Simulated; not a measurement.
# Al4Hg2Se8, PBE: a self-consistent calculation at fixed positions

Program: an electronic-structure code (development build), plane waves with its own PAW datasets. The cell is a slab in vacuum. It was generated, and needn't be a real material.

## Input

Lengths are in Å, energies in eV and positions fractional. Keys for the starting density, mixing and convergence are left out.

```yaml
crystal:
  lattice:
    - [8.258812, 0.0, 0.0]
    - [0.016036, -6.859741, 0.0]
    - [0.0, 0.0, 19.10680964]
  atoms:
    - { symbol: Al, position: [0.599299, 0.718146, 0.44445983] }
    - { symbol: Al, position: [0.1096, 0.047729, 0.60326452] }
    - { symbol: Hg, position: [0.286869, 0.227756, 0.44410708] }
    - { symbol: Hg, position: [0.759711, 0.561744, 0.61851628] }
    - { symbol: Se, position: [0.600663, 0.432704, 0.38223102] }
    - { symbol: Se, position: [0.079981, 0.792284, 0.56971902] }
    - { symbol: Se, position: [0.296291, 0.830675, 0.38148372] }
    - { symbol: Se, position: [0.787715, 0.191233, 0.55593399] }
    - { symbol: Se, position: [0.061321, 0.438796, 0.38748924] }
    - { symbol: Se, position: [0.537727, 0.78663, 0.56504383] }
    - { symbol: Se, position: [0.816104, 0.872321, 0.41627081] }
    - { symbol: Se, position: [0.298654, 0.253042, 0.57088213] }
    - { symbol: Al, position: [0.81872, 0.233387, 0.42481303] }
    - { symbol: Al, position: [0.357718, 0.603442, 0.61066489] }
kpoints:
  mp_grid: { grid: [2, 3, 1], shift: [0.0, 0.5, 0.0] }
magnetization:
  spin_polarized: false
scf:
  occupations: { method: fermi_dirac }
hamiltonian:
  pseudopotentials: { kind: paw }
  xc: pbe
basis:
  ecutwfc: 420
```

## Result

- Free energy: -73528.4503 eV per cell, -5252.0322 eV per atom (its zero depends on the PAW datasets)
- Energy extrapolated to zero smearing: -73528.3001 eV per cell
- Valence electrons: 180
- k-points at the start of the run: 4
- Spin: not polarised

Electrons near each atom are the smooth valence density's integral over a sphere (radii in Å: Al 1.40, Hg 1.40, Se 1.40). The spheres may overlap, only waves up to 11 Å⁻¹ are summed, and the values aren't ionic charges.

| Atom | Electrons |
|---|---|
| Al 1 | 2.42 |
| Al 2 | 2.94 |
| Hg 3 | 18.57 |
| Hg 4 | 18.49 |
| Se 5 | 15.09 |
| Se 6 | 15.25 |
| Se 7 | 14.66 |
| Se 8 | 14.84 |
| Se 9 | 14.86 |
| Se 10 | 15.24 |
| Se 11 | 15.13 |
| Se 12 | 15.24 |
| Al 13 | 2.05 |
| Al 14 | 2.12 |

Long-wave Fourier components of the smooth valence density, as its integral over the cell times exp(-iG·r), in electrons:

| h k l | d, Å | Re | Im |
|---|---|---|---|
| 0 0 1 | 19.107 | -150 | -6.74 |
| 0 0 2 | 9.553 | 74.7 | 6.45 |
| 1 0 0 | 8.259 | -2.54 | -0.16 |
| 1 0 1 | 7.581 | -10.9 | 2.26 |
| 1 0 -1 | 7.581 | 15.3 | 1.09 |
| 0 1 0 | 6.860 | -11.5 | 1.59 |
| 0 1 1 | 6.456 | -0.97 | 2.01 |
| 0 1 -1 | 6.456 | 10.1 | 0.73 |
| 0 0 3 | 6.369 | 8.79 | 3.13 |
| 1 0 2 | 6.248 | 17.1 | -5.17 |
| 1 0 -2 | 6.248 | -20.1 | -5.06 |
| 0 1 2 | 5.572 | 20.3 | -9.89 |
| 0 1 -2 | 5.572 | 2.06 | -6.58 |
| 1 1 0 | 5.283 | -12.7 | -12.7 |

This state isn't known to be the ground state.
